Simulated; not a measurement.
# Ru3NF3, a composed functional: a self-consistent calculation at fixed positions

Program: an electronic-structure code (development build), plane waves with its own PAW datasets. The cell is a known structure type with other elements put in, at an estimated volume. It was generated, and needn't be a real material.

## Input

Lengths are in Å, energies in eV and positions fractional. Keys for the starting density, mixing and convergence are left out.

```yaml
crystal:
  lattice:
    - [4.107551, 0.0, 0.0]
    - [0.0, 4.107551, 0.0]
    - [0.0, 0.0, 4.107551]
  atoms:
    - { symbol: Ru, position: [0.0, 0.5, 0.5] }
    - { symbol: Ru, position: [0.5, 0.0, 0.5] }
    - { symbol: Ru, position: [0.5, 0.5, 0.0] }
    - { symbol: "N", position: [0.5, 0.5, 0.5] }
    - { symbol: F, position: [0.5, 0.0, 0.0] }
    - { symbol: F, position: [0.0, 0.5, 0.0] }
    - { symbol: F, position: [0.0, 0.0, 0.5] }
kpoints:
  mp_grid: { grid: [3, 3, 3], shift: [0, 0, 0] }
magnetization:
  spin_polarized: false
scf:
  occupations: { method: fermi_dirac }
hamiltonian:
  pseudopotentials: { kind: paw }
  xc:
    exchange: pbe
    correlation: pbe
    exx: { coeff: 0.155, omega: 0.332 }
basis:
  ecutwfc: 420
```

## Result

The hybrid ran on the mesh above. Its free energy and density were then corrected to a 5×5×5 mesh, by adding the change that a PBE run showed between the two meshes.

- Free energy: -20436.4648 eV per cell, -2919.4950 eV per atom (its zero depends on the PAW datasets)
- Valence electrons: 74
- k-points at the start of the run: 4
- Spin: not polarised

Electrons near each atom are the smooth valence density's integral over a sphere (radii in Å: Ru 1.40, N 1.02, F 0.96). The spheres may overlap, only waves up to 11 Å⁻¹ are summed, and the values aren't ionic charges.

| Atom | Electrons |
|---|---|
| Ru 1 | 15.71 |
| Ru 2 | 15.71 |
| Ru 3 | 15.71 |
| N 4 | 5.22 |
| F 5 | 6.87 |
| F 6 | 6.87 |
| F 7 | 6.87 |

Long-wave Fourier components of the smooth valence density, as its integral over the cell times exp(-iG·r), in electrons:

| h k l | d, Å | Re | Im |
|---|---|---|---|
| 0 0 1 | 4.108 | -10.1 | 0.00 |
| 0 1 0 | 4.108 | -10.1 | 0.00 |
| 1 0 0 | 4.108 | -10.1 | 0.00 |
| 0 1 1 | 2.905 | -11.3 | 0.00 |
| 0 1 -1 | 2.905 | -11.3 | 0.00 |
| 1 0 1 | 2.905 | -11.3 | 0.00 |
| 1 0 -1 | 2.905 | -11.3 | 0.00 |
| 1 1 0 | 2.905 | -11.3 | 0.00 |
| 1 -1 0 | 2.905 | -11.3 | 0.00 |
| 1 1 1 | 2.372 | 6.09 | 0.00 |
| 1 1 -1 | 2.372 | 6.09 | 0.00 |
| 1 -1 1 | 2.372 | 6.09 | 0.00 |
| 1 -1 -1 | 2.372 | 6.09 | 0.00 |
| 0 0 2 | 2.054 | 32.6 | 0.00 |

This state isn't known to be the ground state.
